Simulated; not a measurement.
# F6CoReNa2, PBE: a self-consistent calculation at fixed positions

Program: an electronic-structure code (development build), plane waves with its own PAW datasets. The cell is a known structure type with other elements put in, then strained and with its atoms displaced. It was generated, and needn't be a real material.

## Input

Lengths are in Å, energies in eV and positions fractional. Keys for the starting density, mixing and convergence are left out.

```yaml
crystal:
  lattice:
    - [0.053161, 5.696277, -0.013888]
    - [5.605808, 0.053161, 0.01951]
    - [2.815541, 2.884644, -3.929382]
  atoms:
    - { symbol: F, position: [0.206569, 0.297117, 0.023906] }
    - { symbol: F, position: [0.268534, 0.770194, 4.3e-05] }
    - { symbol: F, position: [0.769649, 0.718338, 0.991874] }
    - { symbol: F, position: [0.701808, 0.2298, 0.007745] }
    - { symbol: Co, position: [0.999993, 0.995123, 0.000663], spin: 3.0 }
    - { symbol: Re, position: [0.49891, 0.49728, 0.993515], spin: 2.0 }
    - { symbol: Na, position: [0.721563, 0.247004, 0.504332] }
    - { symbol: Na, position: [0.234814, 0.777476, 0.504281] }
    - { symbol: F, position: [0.258955, 0.267881, 0.473444] }
    - { symbol: F, position: [0.760295, 0.747359, 0.48944] }
kpoints:
  mp_grid: { grid: [4, 4, 5], shift: [0.0, 0.0, 0.5] }
magnetization:
  spin_polarized: true
scf:
  occupations: { method: fermi_dirac, width: 0.0116 }
hamiltonian:
  pseudopotentials: { kind: paw }
  xc: pbe
basis:
  ecutwfc: 420
```

## Result

- Free energy: -23816.2943 eV per cell, -2381.6294 eV per atom (its zero depends on the PAW datasets)
- Energy extrapolated to zero smearing: -23816.2929 eV per cell
- Valence electrons: 92
- k-points at the start of the run: 42
- Spin: collinear
- Total spin moment of the cell: about 4.2 μB

Electrons near each atom are the smooth valence density's integral over a sphere (radii in Å: F 0.96, Co 1.39, Re 1.40, Na 1.40). The spheres may overlap, only waves up to 11 Å⁻¹ are summed, and the values aren't ionic charges. The spin moments are the program's own, from other spheres that don't overlap.

| Atom | Electrons | Spin moment, μB |
|---|---|---|
| F 1 | 6.79 | 0.06 |
| F 2 | 6.78 | 0.06 |
| F 3 | 6.77 | 0.05 |
| F 4 | 6.81 | 0.08 |
| Co 5 | 16.72 | 1.94 |
| Re 6 | 14.66 | 0.85 |
| Na 7 | 8.16 | 0.00 |
| Na 8 | 8.16 | 0.00 |
| F 9 | 6.81 | 0.07 |
| F 10 | 6.79 | 0.07 |

Long-wave Fourier components of the smooth valence density, as its integral over the cell times exp(-iG·r), in electrons:

| h k l | d, Å | Re | Im |
|---|---|---|---|
| 1 0 1 | 4.624 | 2.28 | -0.72 |
| 1 0 0 | 4.602 | 2.74 | -0.21 |
| 0 1 0 | 4.580 | 2.57 | 0.37 |
| 0 1 1 | 4.549 | -0.76 | 0.31 |
| 1 1 1 | 4.033 | 21.8 | 1.75 |
| 1 -1 0 | 3.958 | 21.2 | -3.58 |
| 0 0 1 | 3.932 | 22.0 | -1.53 |
| 2 0 1 | 2.848 | 23.5 | 0.90 |
| 1 1 0 | 2.818 | 21.6 | 3.11 |
| 1 1 2 | 2.813 | 22.0 | 1.04 |
| 0 2 1 | 2.803 | 23.8 | 0.73 |
| 1 -1 1 | 2.801 | 21.6 | 1.15 |
| 1 -1 -1 | 2.778 | 20.2 | 4.01 |
| 2 1 2 | 2.434 | -1.71 | -1.42 |

This state isn't known to be the ground state.
